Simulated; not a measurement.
# Pb2Ti2O6, PBE: a self-consistent calculation at fixed positions

Program: an electronic-structure code (development build), plane waves with its own PAW datasets. The cell matches entry 2107533 of the Crystallography Open Database, at 1.001 times its volume per atom.

## Input

Lengths are in Å, energies in eV and positions fractional. Keys for the starting density, mixing and convergence are left out.

```yaml
crystal:
  lattice:
    - [3.97127815, 0.0, 0.0]
    - [0.0, 3.97127815, 0.0]
    - [0.0, 0.0, 7.9425563]
  atoms:
    - { symbol: Pb, position: [0.0, 0.0, 0.0] }
    - { symbol: Pb, position: [0.0, 0.0, 0.5] }
    - { symbol: Ti, position: [0.5, 0.5, 0.25] }
    - { symbol: Ti, position: [0.5, 0.5, 0.75] }
    - { symbol: O, position: [0.0, 0.5, 0.25] }
    - { symbol: O, position: [0.0, 0.5, 0.75] }
    - { symbol: O, position: [0.5, 0.0, 0.25] }
    - { symbol: O, position: [0.5, 0.0, 0.75] }
    - { symbol: O, position: [0.5, 0.5, 0.0] }
    - { symbol: O, position: [0.5, 0.5, 0.5] }
kpoints:
  mp_grid: { grid: [5, 5, 3], shift: [0.0, 0.0, 0.0] }
magnetization:
  spin_polarized: false
scf:
  occupations: { method: fermi_dirac }
hamiltonian:
  pseudopotentials: { kind: paw }
  xc: pbe
basis:
  ecutwfc: 420
```

## Result

- Free energy: -32224.6720 eV per cell, -3222.4672 eV per atom (its zero depends on the PAW datasets)
- Energy extrapolated to zero smearing: -32224.6720 eV per cell
- Valence electrons: 88
- k-points at the start of the run: 12
- Spin: not polarised

Electrons near each atom are the smooth valence density's integral over a sphere (radii in Å: Pb 1.40, Ti 1.40, O 0.95). The spheres may overlap, only waves up to 11 Å⁻¹ are summed, and the values aren't ionic charges.

| Atom | Electrons |
|---|---|
| Pb 1 | 11.76 |
| Pb 2 | 11.76 |
| Ti 3 | 11.77 |
| Ti 4 | 11.77 |
| O 5 | 5.68 |
| O 6 | 5.68 |
| O 7 | 5.68 |
| O 8 | 5.68 |
| O 9 | 5.68 |
| O 10 | 5.68 |

Long-wave Fourier components of the smooth valence density, as its integral over the cell times exp(-iG·r), in electrons:

| h k l | d, Å | Re | Im |
|---|---|---|---|
| 0 0 2 | 3.971 | -8.72 | 0.00 |
| 0 1 0 | 3.971 | -8.72 | 0.00 |
| 1 0 0 | 3.971 | -8.72 | 0.00 |
| 0 1 2 | 2.808 | 18.8 | 0.00 |
| 0 1 -2 | 2.808 | 18.8 | 0.00 |
| 1 0 2 | 2.808 | 18.8 | 0.00 |
| 1 0 -2 | 2.808 | 18.8 | 0.00 |
| 1 1 0 | 2.808 | 18.8 | 0.00 |
| 1 -1 0 | 2.808 | 18.8 | 0.00 |
| 1 1 2 | 2.293 | 21.1 | 0.00 |
| 1 1 -2 | 2.293 | 21.1 | 0.00 |
| 1 -1 2 | 2.293 | 21.1 | 0.00 |
| 1 -1 -2 | 2.293 | 21.1 | 0.00 |
| 0 0 4 | 1.986 | 35.9 | 0.00 |

This state isn't known to be the ground state.
